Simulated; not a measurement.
# SnF2N4H4Re2Br2, PBE: a self-consistent calculation at fixed positions

Program: an electronic-structure code (development build), plane waves with its own PAW datasets. The cell is a stack of two films. It was generated, and needn't be a real material.

## Input

Lengths are in Å, energies in eV and positions fractional. Keys for the starting density, mixing and convergence are left out.

```yaml
crystal:
  lattice:
    - [3.469607, -0.022664, -0.022011]
    - [-0.861604, 7.876043, -0.080731]
    - [-0.045955, -0.080977, 7.312382]
  atoms:
    - { symbol: Sn, position: [0.236342, 0.933279, 0.079051] }
    - { symbol: F, position: [0.121279, 0.692089, 0.079572] }
    - { symbol: F, position: [0.383147, 0.172534, 0.091522] }
    - { symbol: "N", position: [0.971374, 0.405116, 0.320087] }
    - { symbol: "N", position: [0.741048, 0.931286, 0.271898] }
    - { symbol: H, position: [0.936509, 0.314557, 0.230839] }
    - { symbol: H, position: [0.790311, 0.022887, 0.357936] }
    - { symbol: H, position: [0.012463, 0.507845, 0.238928] }
    - { symbol: H, position: [0.698032, 0.830696, 0.348479] }
    - { symbol: Re, position: [0.56691, 0.856164, 0.865325], spin: 2.0 }
    - { symbol: Re, position: [0.082198, 0.496346, 0.612845], spin: -2.0 }
    - { symbol: Br, position: [0.563719, 0.29557, 0.862551] }
    - { symbol: Br, position: [0.071278, 0.061097, 0.622874] }
    - { symbol: "N", position: [0.060981, 0.681097, 0.862539] }
    - { symbol: "N", position: [0.557839, 0.675875, 0.610403] }
kpoints:
  mp_grid: { grid: [5, 3, 3], shift: [0.0, 0.0, 0.0] }
magnetization:
  spin_polarized: true
scf:
  occupations: { method: tetrahedron }
hamiltonian:
  pseudopotentials: { kind: paw }
  xc: pbe
basis:
  ecutwfc: 420
```

## Result

- Free energy: -36525.6996 eV per cell, -2435.0466 eV per atom (its zero depends on the PAW datasets)
- Valence electrons: 96
- k-points at the start of the run: 23
- Spin: collinear
- Total spin moment of the cell: about 0.0 μB

Electrons near each atom are the smooth valence density's integral over a sphere (radii in Å: Sn 1.40, F 0.96, N 1.02, H 0.66, Re 1.40, Br 1.40). The spheres may overlap, only waves up to 11 Å⁻¹ are summed, and the values aren't ionic charges. The spin moments are the program's own, from other spheres that don't overlap.

| Atom | Electrons | Spin moment, μB |
|---|---|---|
| Sn 1 | 13.60 | 0.02 |
| F 2 | 6.82 | 0.06 |
| F 3 | 6.80 | 0.02 |
| N 4 | 5.20 | 0.02 |
| N 5 | 5.41 | 0.02 |
| H 6 | 1.07 | 0.00 |
| H 7 | 1.11 | 0.00 |
| H 8 | 0.97 | 0.00 |
| H 9 | 1.02 | 0.00 |
| Re 10 | 14.06 | 0.56 |
| Re 11 | 13.14 | -0.86 |
| Br 12 | 6.10 | 0.01 |
| Br 13 | 6.04 | 0.04 |
| N 14 | 4.72 | -0.02 |
| N 15 | 4.58 | 0.12 |

Long-wave Fourier components of the smooth valence density, as its integral over the cell times exp(-iG·r), in electrons:

| h k l | d, Å | Re | Im |
|---|---|---|---|
| 0 1 0 | 7.869 | 7.50 | 15.3 |
| 0 0 1 | 7.311 | 16.6 | 9.07 |
| 0 1 -1 | 5.416 | 25.9 | 17.7 |
| 0 1 1 | 5.298 | 13.8 | 0.65 |
| 0 2 0 | 3.934 | 5.86 | 9.94 |
| 0 0 2 | 3.655 | 2.76 | -12.9 |
| 0 2 -1 | 3.497 | -17.1 | 8.61 |
| 1 0 0 | 3.446 | 4.39 | -11.8 |
| 0 2 1 | 3.433 | -11.4 | 3.31 |
| 0 1 -2 | 3.343 | 3.94 | 0.35 |
| 1 -1 0 | 3.300 | -15.8 | 0.06 |
| 0 1 2 | 3.287 | 0.21 | 5.24 |
| 1 0 -1 | 3.135 | -8.47 | -4.82 |
| 1 0 1 | 3.099 | -12.9 | -14.6 |

This state isn't known to be the ground state.
